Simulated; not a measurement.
# Tm2Ge4, PBE: a self-consistent calculation at fixed positions

Program: an electronic-structure code (development build), plane waves with its own PAW datasets. The cell is strained, with displaced atoms. It was generated, and needn't be a real material.

## Input

Lengths are in Å, energies in eV and positions fractional. Keys for the starting density, mixing and convergence are left out.

```yaml
crystal:
  lattice:
    - [3.879709, 0.01009, -0.012658]
    - [1.920015, -7.598671, -0.01915]
    - [0.012226, -0.006297, -3.721625]
  atoms:
    - { symbol: Tm, position: [0.109119, 0.808425, 0.739547], spin: 2.0 }
    - { symbol: Tm, position: [0.90492, 0.210879, 0.273717], spin: -2.0 }
    - { symbol: Ge, position: [0.735952, 0.507412, 0.776892], spin: 0.0 }
    - { symbol: Ge, position: [0.273261, 0.498263, 0.24808], spin: 0.0 }
    - { symbol: Ge, position: [0.443208, 0.104988, 0.747428], spin: 0.0 }
    - { symbol: Ge, position: [0.546263, 0.897725, 0.243858], spin: 0.0 }
kpoints:
  mp_grid: { grid: [5, 3, 5], shift: [0.0, 0.5, 0.5] }
magnetization:
  spin_polarized: true
scf:
  occupations: { method: fermi_dirac }
hamiltonian:
  pseudopotentials: { kind: paw }
  xc: pbe
basis:
  ecutwfc: 420
```

## Result

- Free energy: -43005.1699 eV per cell, -7167.5283 eV per atom (its zero depends on the PAW datasets)
- Energy extrapolated to zero smearing: -43004.9517 eV per cell
- Valence electrons: 102
- k-points at the start of the run: 38
- Spin: collinear
- Total spin moment of the cell: about 0.0 μB

Electrons near each atom are the smooth valence density's integral over a sphere (radii in Å: Tm 1.40, Ge 1.40). The spheres may overlap, only waves up to 11 Å⁻¹ are summed, and the values aren't ionic charges. The spin moments are the program's own, from other spheres that don't overlap.

| Atom | Electrons | Spin moment, μB |
|---|---|---|
| Tm 1 | 21.11 | 1.48 |
| Tm 2 | 21.08 | -1.47 |
| Ge 3 | 13.02 | 0.00 |
| Ge 4 | 13.03 | 0.00 |
| Ge 5 | 13.30 | 0.00 |
| Ge 6 | 13.30 | 0.00 |

Long-wave Fourier components of the smooth valence density, as the integral over the cell of the density times exp(-iG·r), in electrons:

| h k l | d, Å | Re | Im |
|---|---|---|---|
| 0 1 0 | 7.604 | 7.57 | -0.49 |
| 0 2 0 | 3.802 | -1.40 | 2.66 |
| 1 0 0 | 3.764 | 5.16 | -1.86 |
| 1 1 0 | 3.755 | 9.92 | -3.61 |
| 0 0 1 | 3.721 | -1.58 | 0.01 |
| 0 1 1 | 3.347 | -22.3 | 3.83 |
| 0 1 -1 | 3.338 | 16.9 | -0.22 |
| 1 -1 0 | 3.089 | -18.7 | -0.68 |
| 1 2 0 | 3.073 | -21.9 | 1.52 |
| 0 2 1 | 2.664 | 6.19 | 2.19 |
| 0 2 -1 | 2.655 | 2.40 | -0.72 |
| 1 0 1 | 2.654 | 2.43 | 0.99 |
| 1 1 1 | 2.653 | -7.28 | 0.27 |
| 1 0 -1 | 2.639 | -8.10 | 0.89 |

This state isn't known to be the ground state. An open f shell has many self-consistent states, and a run often ends in a higher one.
